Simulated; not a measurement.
# Cl2N2Hf2, BLYP: a self-consistent calculation at fixed positions

Program: an electronic-structure code (development build), plane waves with its own PAW datasets. The cell is a known structure type with other elements put in, then strained and with its atoms displaced. It was generated, and needn't be a real material.

## Input

Lengths are in Å, energies in eV and positions fractional. Keys for the starting density, mixing and convergence are left out.

```yaml
crystal:
  lattice:
    - [3.864353, -0.02205, -0.008428]
    - [-0.019074, 3.290806, 0.015335]
    - [-0.017696, 0.037226, 8.244238]
  atoms:
    - { symbol: Cl, position: [0.26955, 0.2215, 0.329449] }
    - { symbol: Cl, position: [0.742098, 0.756471, 0.660629] }
    - { symbol: "N", position: [0.229557, 0.282196, 0.96438] }
    - { symbol: "N", position: [0.755514, 0.741651, 0.028959] }
    - { symbol: Hf, position: [0.247113, 0.735445, 0.099128] }
    - { symbol: Hf, position: [0.722323, 0.263132, 0.885783] }
kpoints:
  mp_grid: { grid: [5, 6, 3], shift: [0.0, 0.0, 0.0] }
magnetization:
  spin_polarized: false
scf:
  occupations: { method: fermi_dirac }
  lower_state_search: "off"
hamiltonian:
  pseudopotentials: { kind: paw }
  xc: blyp
basis:
  ecutwfc: 420
```

## Result

- Free energy: -34439.1952 eV per cell, -5739.8659 eV per atom (its zero depends on the PAW datasets)
- Energy extrapolated to zero smearing: -34439.1952 eV per cell
- Valence electrons: 76
- k-points at the start of the run: 46
- Spin: not polarised

Electrons near each atom are the smooth valence density's integral over a sphere (radii in Å: Cl 1.28, N 1.02, Hf 1.40). The spheres may overlap, only waves up to 11 Å⁻¹ are summed, and the values aren't ionic charges.

| Atom | Electrons |
|---|---|
| Cl 1 | 6.32 |
| Cl 2 | 6.34 |
| N 3 | 5.42 |
| N 4 | 5.36 |
| Hf 5 | 24.98 |
| Hf 6 | 24.79 |

Long-wave Fourier components of the smooth valence density, as its integral over the cell times exp(-iG·r), in electrons:

| h k l | d, Å | Re | Im |
|---|---|---|---|
| 0 0 1 | 8.244 | 41.0 | 1.77 |
| 0 0 2 | 4.122 | 12.5 | 0.94 |
| 1 0 0 | 3.864 | -3.22 | -0.24 |
| 1 0 -1 | 3.505 | 27.9 | 0.47 |
| 1 0 1 | 3.493 | -30.3 | -3.49 |
| 0 1 0 | 3.291 | -3.29 | 0.13 |
| 0 1 1 | 3.066 | 13.2 | 0.30 |
| 0 1 -1 | 3.046 | -20.6 | 1.52 |
| 1 0 -2 | 2.825 | 24.5 | 0.52 |
| 1 0 2 | 2.813 | -23.5 | -5.84 |
| 0 0 3 | 2.748 | -2.14 | -1.06 |
| 0 1 2 | 2.583 | 35.7 | 3.45 |
| 0 1 -2 | 2.560 | -38.8 | 3.12 |
| 1 -1 0 | 2.520 | -19.0 | -2.57 |

This state isn't known to be the ground state.
